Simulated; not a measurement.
# Na4Cd2Pb2LaAg2S2, a composed functional: a self-consistent calculation at fixed positions

Program: an electronic-structure code (development build), plane waves with its own PAW datasets. The cell is a stack of two films. It was generated, and needn't be a real material.

## Input

Lengths are in Å, energies in eV and positions fractional. Keys for the starting density, mixing and convergence are left out.

```yaml
crystal:
  lattice:
    - [7.178243, 0.179981, -0.112906]
    - [-0.118682, -4.741112, 0.055856]
    - [-0.156327, -0.117282, 9.920088]
  atoms:
    - { symbol: Na, position: [0.745824, 0.556421, 0.150274] }
    - { symbol: Na, position: [0.236791, 0.047291, 0.438059] }
    - { symbol: Cd, position: [0.000528, 0.089609, 0.144659] }
    - { symbol: Cd, position: [0.489587, 0.582081, 0.428434] }
    - { symbol: Pb, position: [0.236454, 0.524313, 0.141417] }
    - { symbol: Pb, position: [0.758478, 0.078343, 0.447802] }
    - { symbol: Na, position: [0.511754, 0.063262, 0.165087] }
    - { symbol: Na, position: [0.976253, 0.570582, 0.427866] }
    - { symbol: La, position: [0.231895, 0.885331, 0.791126] }
    - { symbol: Ag, position: [0.850338, 0.392437, 0.676411] }
    - { symbol: Ag, position: [0.608347, 0.361898, 0.905654] }
    - { symbol: S, position: [0.462886, 0.40704, 0.69186] }
    - { symbol: S, position: [0.961756, 0.386671, 0.8981] }
kpoints:
  mp_grid: { grid: [3, 4, 2], shift: [0.0, 0.0, 0.5] }
magnetization:
  spin_polarized: false
scf:
  occupations: { method: cold, width: 0.0171 }
  lower_state_search: "off"
hamiltonian:
  pseudopotentials: { kind: paw }
  xc: { exchange: r2scan, correlation: pbe }
basis:
  ecutwfc: 500
```

## Result

- Free energy: -69613.1387 eV per cell, -5354.8568 eV per atom (its zero depends on the PAW datasets)
- Energy extrapolated to zero smearing: -69613.1388 eV per cell
- Valence electrons: 165
- k-points at the start of the run: 12
- Spin: not polarised

Electrons near each atom are the smooth valence density's integral over a sphere (radii in Å: Na 1.40, Cd 1.40, Pb 1.40, La 1.40, Ag 1.40, S 1.32). The spheres may overlap, only waves up to 11 Å⁻¹ are summed, and the values aren't ionic charges.

| Atom | Electrons |
|---|---|
| Na 1 | 8.33 |
| Na 2 | 8.29 |
| Cd 3 | 18.78 |
| Cd 4 | 18.71 |
| Pb 5 | 12.10 |
| Pb 6 | 12.12 |
| Na 7 | 8.33 |
| Na 8 | 8.42 |
| La 9 | 8.02 |
| Ag 10 | 18.14 |
| Ag 11 | 18.12 |
| S 12 | 5.39 |
| S 13 | 5.41 |

Long-wave Fourier components of the smooth valence density, as its integral over the cell times exp(-iG·r), in electrons:

| h k l | d, Å | Re | Im |
|---|---|---|---|
| 0 0 1 | 9.915 | -3.96 | -14.8 |
| 1 0 0 | 7.169 | -0.17 | 17.2 |
| 1 0 -1 | 5.896 | 16.8 | -0.94 |
| 1 0 1 | 5.727 | -6.20 | -6.98 |
| 0 0 2 | 4.957 | 5.11 | -2.90 |
| 0 1 0 | 4.736 | -25.9 | -26.3 |
| 0 1 1 | 4.311 | 13.7 | -30.3 |
| 0 1 -1 | 4.237 | -8.97 | 3.12 |
| 1 0 -2 | 4.137 | -10.8 | 31.5 |
| 1 -1 0 | 4.045 | -4.65 | -7.95 |
| 1 0 2 | 4.020 | -11.9 | -22.6 |
| 1 1 0 | 3.864 | 34.9 | -22.0 |
| 1 -1 -1 | 3.794 | -22.4 | 11.7 |
| 1 -1 1 | 3.698 | 25.3 | -31.2 |

This state isn't known to be the ground state.
